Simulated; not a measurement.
# Au5Pt, PBE: a self-consistent calculation at fixed positions

Program: an electronic-structure code (development build), plane waves with its own PAW datasets. The cell is a known structure type with other elements put in, at an estimated volume. It was generated, and needn't be a real material.

## Input

Lengths are in Å, energies in eV and positions fractional. Keys for the starting density, mixing and convergence are left out.

```yaml
crystal:
  lattice:
    - [5.312081, 0.0, 0.0]
    - [-2.656041, 4.6004, 0.0]
    - [0.0, 0.0, 4.35846]
  atoms:
    - { symbol: Au, position: [0.3333, 0.6667, 0.0] }
    - { symbol: Au, position: [0.6666, 0.3333, 0.0] }
    - { symbol: Pt, position: [0.0, 0.0, 0.0] }
    - { symbol: Au, position: [0.5, 0.0, 0.5] }
    - { symbol: Au, position: [0.5, 0.5, 0.5] }
    - { symbol: Au, position: [0.0, 0.5, 0.5] }
kpoints:
  mp_grid: { grid: [4, 4, 4], shift: [0.0, 0.0, 0.0] }
magnetization:
  spin_polarized: false
scf:
  occupations: { method: gaussian, width: 0.028 }
  lower_state_search: "off"
hamiltonian:
  pseudopotentials: { kind: paw }
  xc: pbe
basis:
  ecutwfc: 420
```

## Result

- Free energy: -78266.6804 eV per cell, -13044.4467 eV per atom (its zero depends on the PAW datasets)
- Energy extrapolated to zero smearing: -78266.6791 eV per cell
- Valence electrons: 113
- k-points at the start of the run: 21
- Spin: not polarised

Electrons near each atom are the smooth valence density's integral over a sphere (radii in Å: Au 1.40, Pt 1.40). The spheres may overlap, only waves up to 11 Å⁻¹ are summed, and the values aren't ionic charges.

| Atom | Electrons |
|---|---|
| Au 1 | 18.04 |
| Au 2 | 18.04 |
| Pt 3 | 16.61 |
| Au 4 | 18.14 |
| Au 5 | 18.14 |
| Au 6 | 18.14 |

Long-wave Fourier components of the smooth valence density, as its integral over the cell times exp(-iG·r), in electrons:

| h k l | d, Å | Re | Im |
|---|---|---|---|
| 0 1 0 | 4.600 | -16.1 | 0.00 |
| 1 0 0 | 4.600 | -16.1 | 0.00 |
| 1 -1 0 | 4.600 | -16.1 | 0.00 |
| 0 0 1 | 4.359 | -0.91 | 0.00 |
| 0 1 1 | 3.164 | 11.4 | 0.00 |
| 0 1 -1 | 3.164 | 11.4 | 0.00 |
| 1 0 1 | 3.164 | 11.4 | 0.00 |
| 1 0 -1 | 3.164 | 11.4 | 0.00 |
| 1 -1 1 | 3.164 | 11.4 | 0.00 |
| 1 -1 -1 | 3.164 | 11.4 | 0.00 |
| 1 1 0 | 2.656 | 19.9 | 0.01 |
| 1 -2 0 | 2.656 | 19.9 | 0.01 |
| 2 -1 0 | 2.656 | 19.9 | 0.01 |
| 0 2 0 | 2.300 | 25.4 | 0.00 |

This state isn't known to be the ground state.
